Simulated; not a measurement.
# Cu4Zn2Ge2S8, a composed functional: a self-consistent calculation at fixed positions

Program: an electronic-structure code (development build), plane waves with its own PAW datasets. The cell is a known structure type with other elements put in, then strained and with its atoms displaced. It was generated, and needn't be a real material.

## Input

Lengths are in Å, energies in eV and positions fractional. Keys for the starting density, mixing and convergence are left out.

```yaml
crystal:
  lattice:
    - [7.24121, 0.00195, 0.004397]
    - [0.001678, 6.227206, 0.001143]
    - [0.003629, 0.001097, 5.971219]
  atoms:
    - { symbol: Cu, position: [0.282312, 0.168194, 0.335197] }
    - { symbol: Cu, position: [0.253166, 0.852622, 0.813947] }
    - { symbol: Cu, position: [0.722382, 0.144902, 0.330162] }
    - { symbol: Cu, position: [0.775577, 0.842057, 0.851743] }
    - { symbol: Zn, position: [0.974016, 0.349896, 0.842078] }
    - { symbol: Zn, position: [0.494292, 0.691813, 0.332681] }
    - { symbol: Ge, position: [0.011247, 0.697451, 0.384925] }
    - { symbol: Ge, position: [0.49995, 0.317541, 0.830805] }
    - { symbol: S, position: [0.993948, 0.371794, 0.425149] }
    - { symbol: S, position: [0.492911, 0.652337, 0.962353] }
    - { symbol: S, position: [0.000438, 0.665144, 0.020249] }
    - { symbol: S, position: [0.496174, 0.300809, 0.471061] }
    - { symbol: S, position: [0.240878, 0.203062, 0.986433] }
    - { symbol: S, position: [0.246084, 0.847527, 0.453305] }
    - { symbol: S, position: [0.723288, 0.173181, 0.980121] }
    - { symbol: S, position: [0.740155, 0.806077, 0.471525] }
kpoints:
  mp_grid: { grid: [3, 3, 3], shift: [0.5, 0.0, 0.0] }
magnetization:
  spin_polarized: false
scf:
  occupations: { method: fermi_dirac }
  lower_state_search: "off"
hamiltonian:
  pseudopotentials: { kind: paw }
  xc: { exchange: { pbe: 0.23, rpbe: 0.77 }, correlation: pbe }
basis:
  ecutwfc: 420
```

## Result

- Free energy: -49001.2186 eV per cell, -3062.5762 eV per atom (its zero depends on the PAW datasets)
- Energy extrapolated to zero smearing: -49001.2180 eV per cell
- Valence electrons: 176
- k-points at the start of the run: 14
- Spin: not polarised

Electrons near each atom are the smooth valence density's integral over a sphere (radii in Å: Cu 1.40, Zn 1.40, Ge 1.40, S 1.32). The spheres may overlap, only waves up to 11 Å⁻¹ are summed, and the values aren't ionic charges.

| Atom | Electrons |
|---|---|
| Cu 1 | 19.50 |
| Cu 2 | 18.75 |
| Cu 3 | 19.15 |
| Cu 4 | 18.85 |
| Zn 5 | 11.52 |
| Zn 6 | 11.84 |
| Ge 7 | 14.06 |
| Ge 8 | 13.70 |
| S 9 | 5.62 |
| S 10 | 5.57 |
| S 11 | 5.65 |
| S 12 | 6.05 |
| S 13 | 5.66 |
| S 14 | 6.02 |
| S 15 | 5.86 |
| S 16 | 5.76 |

Long-wave Fourier components of the smooth valence density, as its integral over the cell times exp(-iG·r), in electrons:

| h k l | d, Å | Re | Im |
|---|---|---|---|
| 1 0 0 | 7.241 | -5.13 | 0.12 |
| 0 1 0 | 6.227 | 18.3 | 0.98 |
| 0 0 1 | 5.971 | -2.00 | -1.71 |
| 1 1 0 | 4.723 | -5.09 | 13.0 |
| 1 -1 0 | 4.720 | -5.07 | -12.5 |
| 1 0 1 | 4.610 | 0.71 | 8.77 |
| 1 0 -1 | 4.604 | 1.16 | 1.12 |
| 0 1 1 | 4.311 | -18.1 | 1.89 |
| 0 1 -1 | 4.309 | 14.5 | 6.21 |
| 1 1 1 | 3.706 | 6.29 | 3.36 |
| 1 -1 1 | 3.704 | 9.21 | 7.57 |
| 1 1 -1 | 3.702 | -2.36 | -8.98 |
| 1 -1 -1 | 3.702 | 1.22 | 3.60 |
| 2 0 0 | 3.621 | -20.9 | 7.14 |

This state isn't known to be the ground state.
